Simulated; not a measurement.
# OsCl2, PBE with spin-orbit coupling: a self-consistent calculation at fixed positions

Program: an electronic-structure code (development build), plane waves with its own PAW datasets. The cell is a known structure type with other elements put in, at an estimated volume. It was generated, and needn't be a real material.

## Input

Lengths are in Å, energies in eV and positions fractional. Keys for the starting density, mixing and convergence are left out.

```yaml
crystal:
  lattice:
    - [3.6765739, 0.0, 0.0]
    - [-1.83828744, 3.18400785, 0.0]
    - [0.0, 0.0, 4.99753465]
  atoms:
    - { symbol: Os, position: [0.0, 0.0, 0.0], spin: 2, spin_axis: [0.0, 0.0, 1.0] }
    - { symbol: Cl, position: [0.33333, 0.66667, 0.25] }
    - { symbol: Cl, position: [0.66667, 0.33333, 0.75] }
kpoints:
  mp_grid: { grid: [6, 6, 4], shift: [0.0, 0.0, 0.5] }
magnetization:
  noncollinear: true
  spin_orbit: true
scf:
  occupations: { method: gaussian, width: 0.0708 }
hamiltonian:
  pseudopotentials: { kind: paw_fr }
  xc: pbe
basis:
  ecutwfc: 420
```

## Result

- Free energy: -13572.1509 eV per cell, -4524.0503 eV per atom (its zero depends on the PAW datasets)
- Energy extrapolated to zero smearing: -13572.1509 eV per cell
- Valence electrons: 30
- k-points at the start of the run: 20
- Spin: spinor wavefunctions, with every site's spin moment under 0.01 μB

Electrons near each atom are the smooth valence density's integral over a sphere (radii in Å: Os 1.40, Cl 1.28). The spheres may overlap, only waves up to 11 Å⁻¹ are summed, and the values aren't ionic charges.

| Atom | Electrons |
|---|---|
| Os 1 | 14.76 |
| Cl 2 | 6.30 |
| Cl 3 | 6.30 |

Long-wave Fourier components of the smooth valence density, as its integral over the cell times exp(-iG·r), in electrons:

| h k l | d, Å | Re | Im |
|---|---|---|---|
| 0 0 1 | 4.997 | 12.8 | 0.00 |
| 0 1 0 | 3.184 | 5.93 | 0.00 |
| 1 0 0 | 3.184 | 5.93 | 0.00 |
| 1 -1 0 | 3.184 | 5.93 | 0.00 |
| 0 1 1 | 2.685 | 13.0 | 0.00 |
| 0 1 -1 | 2.685 | 3.04 | 0.00 |
| 1 0 1 | 2.685 | 3.04 | 0.00 |
| 1 0 -1 | 2.685 | 13.0 | 0.00 |
| 1 -1 1 | 2.685 | 13.0 | 0.00 |
| 1 -1 -1 | 2.685 | 3.04 | 0.00 |
| 0 0 2 | 2.499 | 2.37 | 0.00 |
| 0 1 2 | 1.966 | 6.19 | 0.00 |
| 0 1 -2 | 1.966 | 6.28 | 0.00 |
| 1 0 2 | 1.966 | 6.28 | 0.00 |

This state isn't known to be the ground state.
